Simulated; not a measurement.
# Ag3Tb3Ge3, PBE: a self-consistent calculation at fixed positions

Program: an electronic-structure code (development build), plane waves with its own PAW datasets. The cell is strained, with displaced atoms. It was generated, and needn't be a real material.

## Input

Lengths are in Å, energies in eV and positions fractional. Keys for the starting density, mixing and convergence are left out.

```yaml
crystal:
  lattice:
    - [7.058731, 0.014954, 0.054648]
    - [-3.516415, 6.063438, 0.005132]
    - [0.031629, 0.021691, 4.118256]
  atoms:
    - { symbol: Ag, position: [0.98515, 0.943061, 0.930531] }
    - { symbol: Tb, position: [0.606988, 0.999802, 0.021625] }
    - { symbol: Tb, position: [0.411129, 0.450762, 0.984943] }
    - { symbol: Tb, position: [0.948152, 0.560335, 0.019627] }
    - { symbol: Ge, position: [0.228519, 0.010825, 0.502818] }
    - { symbol: Ge, position: [0.788758, 0.771738, 0.46607] }
    - { symbol: Ge, position: [0.997662, 0.266238, 0.510537] }
    - { symbol: Ag, position: [0.305966, 0.626075, 0.467259] }
    - { symbol: Ag, position: [0.69084, 0.308498, 0.532457] }
kpoints:
  mp_grid: { grid: [3, 3, 5], shift: [0.0, 0.0, 0.5] }
magnetization:
  spin_polarized: false
scf:
  occupations: { method: fermi_dirac }
  lower_state_search: "off"
hamiltonian:
  pseudopotentials: { kind: paw }
  xc: pbe
basis:
  ecutwfc: 420
```

## Result

- Free energy: -65472.7752 eV per cell, -7274.7528 eV per atom (its zero depends on the PAW datasets)
- Energy extrapolated to zero smearing: -65471.5681 eV per cell
- Valence electrons: 156
- k-points at the start of the run: 23
- Spin: not polarised

Electrons near each atom are the smooth valence density's integral over a sphere (radii in Å: Ag 1.40, Tb 1.40, Ge 1.40). The spheres may overlap, only waves up to 11 Å⁻¹ are summed, and the values aren't ionic charges.

| Atom | Electrons |
|---|---|
| Ag 1 | 18.56 |
| Tb 2 | 16.99 |
| Tb 3 | 16.98 |
| Tb 4 | 17.13 |
| Ge 5 | 13.02 |
| Ge 6 | 13.22 |
| Ge 7 | 13.27 |
| Ag 8 | 18.38 |
| Ag 9 | 18.45 |

Long-wave Fourier components of the smooth valence density, as its integral over the cell times exp(-iG·r), in electrons:

| h k l | d, Å | Re | Im |
|---|---|---|---|
| 1 0 0 | 6.113 | 11.0 | 8.22 |
| 1 -1 0 | 6.091 | 0.69 | 2.00 |
| 0 1 0 | 6.071 | -3.70 | 2.38 |
| 0 0 1 | 4.118 | -7.05 | 2.53 |
| 2 -1 0 | 3.529 | 19.7 | -23.8 |
| 1 1 0 | 3.517 | 14.4 | 13.5 |
| 1 -2 0 | 3.505 | 12.7 | -21.6 |
| 1 0 1 | 3.445 | -2.17 | 11.6 |
| 0 1 1 | 3.425 | 10.4 | 13.9 |
| 1 -1 1 | 3.424 | 14.4 | 3.64 |
| 1 -1 -1 | 3.399 | 4.47 | -8.80 |
| 0 1 -1 | 3.391 | -2.39 | 4.29 |
| 1 0 -1 | 3.386 | 0.33 | 1.96 |
| 2 0 0 | 3.056 | 2.23 | 10.6 |

This state isn't known to be the ground state.
